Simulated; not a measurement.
# Sr2Ba2C2O6, r2SCAN: a self-consistent calculation at fixed positions

Program: an electronic-structure code (development build), plane waves with its own PAW datasets. The cell is a known structure type with other elements put in, then strained and with its atoms displaced. It was generated, and needn't be a real material.

## Input

Lengths are in Å, energies in eV and positions fractional. Keys for the starting density, mixing and convergence are left out.

```yaml
crystal:
  lattice:
    - [5.256177, -0.157698, 0.009437]
    - [-2.764659, 4.897347, 0.005918]
    - [0.022824, 0.029705, 12.788049]
  atoms:
    - { symbol: Sr, position: [0.325491, 0.658422, 0.301474] }
    - { symbol: Sr, position: [0.652382, 0.330363, 0.811359] }
    - { symbol: Ba, position: [0.340186, 0.664909, 0.999237] }
    - { symbol: Ba, position: [0.656315, 0.318997, 0.495304] }
    - { symbol: C, position: [0.010087, 0.00168, 0.418795] }
    - { symbol: C, position: [0.007107, 0.021165, 0.92427] }
    - { symbol: O, position: [0.126799, 0.849622, 0.427527] }
    - { symbol: O, position: [0.256747, 0.123474, 0.927439] }
    - { symbol: O, position: [0.136089, 0.274853, 0.421411] }
    - { symbol: O, position: [0.844551, 0.105257, 0.915577] }
    - { symbol: O, position: [0.714597, 0.853062, 0.426654] }
    - { symbol: O, position: [0.868084, 0.724448, 0.917307] }
kpoints:
  mp_grid: { grid: [4, 4, 2], shift: [0.0, 0.5, 0.5] }
magnetization:
  spin_polarized: false
scf:
  occupations: { method: fermi_dirac }
  lower_state_search: "off"
hamiltonian:
  pseudopotentials: { kind: paw }
  xc: r2scan
basis:
  ecutwfc: 500
```

## Result

- Free energy: -22959.0179 eV per cell, -1913.2515 eV per atom (its zero depends on the PAW datasets)
- Energy extrapolated to zero smearing: -22958.9708 eV per cell
- Valence electrons: 84
- k-points at the start of the run: 16
- Spin: not polarised

Electrons near each atom are the smooth valence density's integral over a sphere (radii in Å: Sr 1.40, Ba 1.40, C 1.06, O 0.95). The spheres may overlap, only waves up to 11 Å⁻¹ are summed, and the values aren't ionic charges.

| Atom | Electrons |
|---|---|
| Sr 1 | 8.03 |
| Sr 2 | 8.07 |
| Ba 3 | 7.34 |
| Ba 4 | 7.33 |
| C 5 | 5.63 |
| C 6 | 6.75 |
| O 7 | 5.98 |
| O 8 | 6.28 |
| O 9 | 5.94 |
| O 10 | 6.18 |
| O 11 | 5.93 |
| O 12 | 5.85 |

Long-wave Fourier components of the smooth valence density, as its integral over the cell times exp(-iG·r), in electrons:

| h k l | d, Å | Re | Im |
|---|---|---|---|
| 0 0 1 | 12.788 | 0.34 | -0.05 |
| 0 0 2 | 6.394 | 25.4 | 44.3 |
| 0 1 0 | 4.812 | 5.75 | 0.75 |
| 1 -1 0 | 4.726 | 6.10 | 0.15 |
| 0 1 1 | 4.511 | 13.1 | 2.72 |
| 1 0 0 | 4.500 | 4.74 | -0.32 |
| 0 1 -1 | 4.497 | -11.6 | 0.09 |
| 1 -1 1 | 4.434 | 13.8 | 1.76 |
| 1 -1 -1 | 4.431 | -12.0 | 0.34 |
| 0 0 3 | 4.263 | -1.87 | 0.74 |
| 1 0 1 | 4.252 | -13.0 | -0.80 |
| 1 0 -1 | 4.237 | 12.8 | -0.43 |
| 0 1 2 | 3.854 | 9.71 | 10.3 |
| 0 1 -2 | 3.836 | 9.82 | -9.31 |

This state isn't known to be the ground state.
